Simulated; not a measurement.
# As4B2Zn2, PBE: a self-consistent calculation at fixed positions

Program: an electronic-structure code (development build), plane waves with its own PAW datasets. The cell is a known structure type with other elements put in, at an estimated volume. It was generated, and needn't be a real material.

## Input

Lengths are in Å, energies in eV and positions fractional. Keys for the starting density, mixing and convergence are left out.

```yaml
crystal:
  lattice:
    - [0.0, 5.426365, 0.0]
    - [5.426365, 0.0, 0.0]
    - [2.713183, 2.713183, -5.335447]
  atoms:
    - { symbol: As, position: [0.375, 0.389, 0.75] }
    - { symbol: As, position: [0.611, 0.125, 0.25] }
    - { symbol: As, position: [0.875, 0.861, 0.75] }
    - { symbol: As, position: [0.139, 0.625, 0.25] }
    - { symbol: B, position: [0.5, 0.5, 0.0] }
    - { symbol: B, position: [0.25, 0.75, 0.5] }
    - { symbol: Zn, position: [0.0, 0.0, 0.0] }
    - { symbol: Zn, position: [0.75, 0.25, 0.5] }
kpoints:
  mp_grid: { grid: [4, 4, 4], shift: [0.0, 0.0, 0.0] }
magnetization:
  spin_polarized: false
scf:
  occupations: { method: fermi_dirac }
  lower_state_search: "off"
hamiltonian:
  pseudopotentials: { kind: paw }
  xc: pbe
basis:
  ecutwfc: 420
```

## Result

- Free energy: -26372.5448 eV per cell, -3296.5681 eV per atom (its zero depends on the PAW datasets)
- Energy extrapolated to zero smearing: -26372.4917 eV per cell
- Valence electrons: 90
- k-points at the start of the run: 13
- Spin: not polarised

Electrons near each atom are the smooth valence density's integral over a sphere (radii in Å: As 1.40, B 1.15, Zn 1.40). The spheres may overlap, only waves up to 11 Å⁻¹ are summed, and the values aren't ionic charges.

| Atom | Electrons |
|---|---|
| As 1 | 14.10 |
| As 2 | 14.10 |
| As 3 | 14.10 |
| As 4 | 14.10 |
| B 5 | 2.44 |
| B 6 | 2.44 |
| Zn 7 | 11.61 |
| Zn 8 | 11.61 |

Long-wave Fourier components of the smooth valence density, as its integral over the cell times exp(-iG·r), in electrons:

| h k l | d, Å | Re | Im |
|---|---|---|---|
| 0 1 0 | 4.837 | 6.51 | -6.51 |
| 0 1 1 | 4.837 | 6.51 | 6.51 |
| 1 0 0 | 4.837 | 6.51 | 6.51 |
| 1 0 1 | 4.837 | 6.51 | -6.51 |
| 1 1 0 | 3.115 | 20.0 | 40.9 |
| 1 1 2 | 3.115 | 20.0 | -40.9 |
| 1 -1 1 | 3.115 | 20.0 | 40.9 |
| 1 -1 -1 | 3.115 | 20.0 | -40.9 |
| 0 1 2 | 2.975 | 8.36 | -8.36 |
| 0 1 -1 | 2.975 | 8.36 | 8.36 |
| 1 0 2 | 2.975 | 8.36 | 8.36 |
| 1 0 -1 | 2.975 | 8.36 | -8.36 |
| 0 2 1 | 2.713 | -19.1 | 0.00 |
| 2 0 1 | 2.713 | -19.1 | 0.00 |

This state isn't known to be the ground state.
